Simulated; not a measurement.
# Nd2Cu2Ga6, a composed functional: a self-consistent calculation at fixed positions

Program: an electronic-structure code (development build), plane waves with its own PAW datasets. The cell is strained, with displaced atoms. It was generated, and needn't be a real material.

## Input

Lengths are in Å, energies in eV and positions fractional. Keys for the starting density, mixing and convergence are left out.

```yaml
crystal:
  lattice:
    - [-2.053585, 2.046235, 5.205015]
    - [4.146503, -0.014992, 0.021937]
    - [-0.029984, 8.09442, 0.024445]
  atoms:
    - { symbol: Nd, position: [0.176313, 0.585705, 0.20321] }
    - { symbol: Nd, position: [0.120568, 0.586234, 0.695653] }
    - { symbol: Cu, position: [0.408768, 0.194103, 0.9175] }
    - { symbol: Cu, position: [0.446205, 0.197098, 0.408868] }
    - { symbol: Ga, position: [0.939098, 0.926746, 0.53413] }
    - { symbol: Ga, position: [0.858975, 0.858823, 0.023802] }
    - { symbol: Ga, position: [0.647181, 0.347096, 0.608488] }
    - { symbol: Ga, position: [0.636185, 0.258338, 0.132752] }
    - { symbol: Ga, position: [0.643105, 0.792237, 0.825365] }
    - { symbol: Ga, position: [0.648121, 0.831501, 0.305307] }
kpoints:
  mp_grid: { grid: [4, 5, 3], shift: [0.5, 0.0, 0.0] }
magnetization:
  spin_polarized: false
scf:
  occupations: { method: gaussian, width: 0.268 }
  lower_state_search: standard
hamiltonian:
  pseudopotentials: { kind: paw }
  xc: { exchange: r2scan, correlation: pbesol }
basis:
  ecutwfc: 500
```

## Result

- Free energy: -50751.8100 eV per cell, -5075.1810 eV per atom (its zero depends on the PAW datasets)
- Energy extrapolated to zero smearing: -50751.4131 eV per cell
- Valence electrons: 144
- k-points at the start of the run: 30
- Spin: not polarised

Electrons near each atom are the smooth valence density's integral over a sphere (radii in Å: Nd 1.40, Cu 1.40, Ga 1.40). The spheres may overlap, only waves up to 11 Å⁻¹ are summed, and the values aren't ionic charges.

| Atom | Electrons |
|---|---|
| Nd 1 | 11.54 |
| Nd 2 | 11.58 |
| Cu 3 | 18.77 |
| Cu 4 | 19.20 |
| Ga 5 | 12.45 |
| Ga 6 | 12.62 |
| Ga 7 | 12.40 |
| Ga 8 | 12.76 |
| Ga 9 | 12.52 |
| Ga 10 | 12.68 |

Long-wave Fourier components of the smooth valence density, as its integral over the cell times exp(-iG·r), in electrons:

| h k l | d, Å | Re | Im |
|---|---|---|---|
| 0 0 1 | 7.530 | 0.23 | -2.19 |
| 1 0 1 | 5.287 | -2.92 | 7.47 |
| 1 0 0 | 5.210 | -28.8 | 16.8 |
| 0 1 0 | 3.866 | 13.3 | -8.72 |
| 1 -1 0 | 3.838 | 8.41 | -25.5 |
| 1 0 2 | 3.780 | 14.0 | -28.4 |
| 0 0 2 | 3.765 | 7.72 | 5.83 |
| 1 0 -1 | 3.696 | -4.54 | -5.41 |
| 1 -1 1 | 3.640 | 6.78 | 10.9 |
| 0 1 1 | 3.631 | -1.29 | -0.62 |
| 0 1 -1 | 3.276 | 4.73 | 8.12 |
| 1 -1 -1 | 3.235 | -1.18 | -1.64 |
| 1 -1 2 | 2.907 | 23.4 | -10.2 |
| 0 1 2 | 2.885 | 23.1 | 0.99 |

This state isn't known to be the ground state.
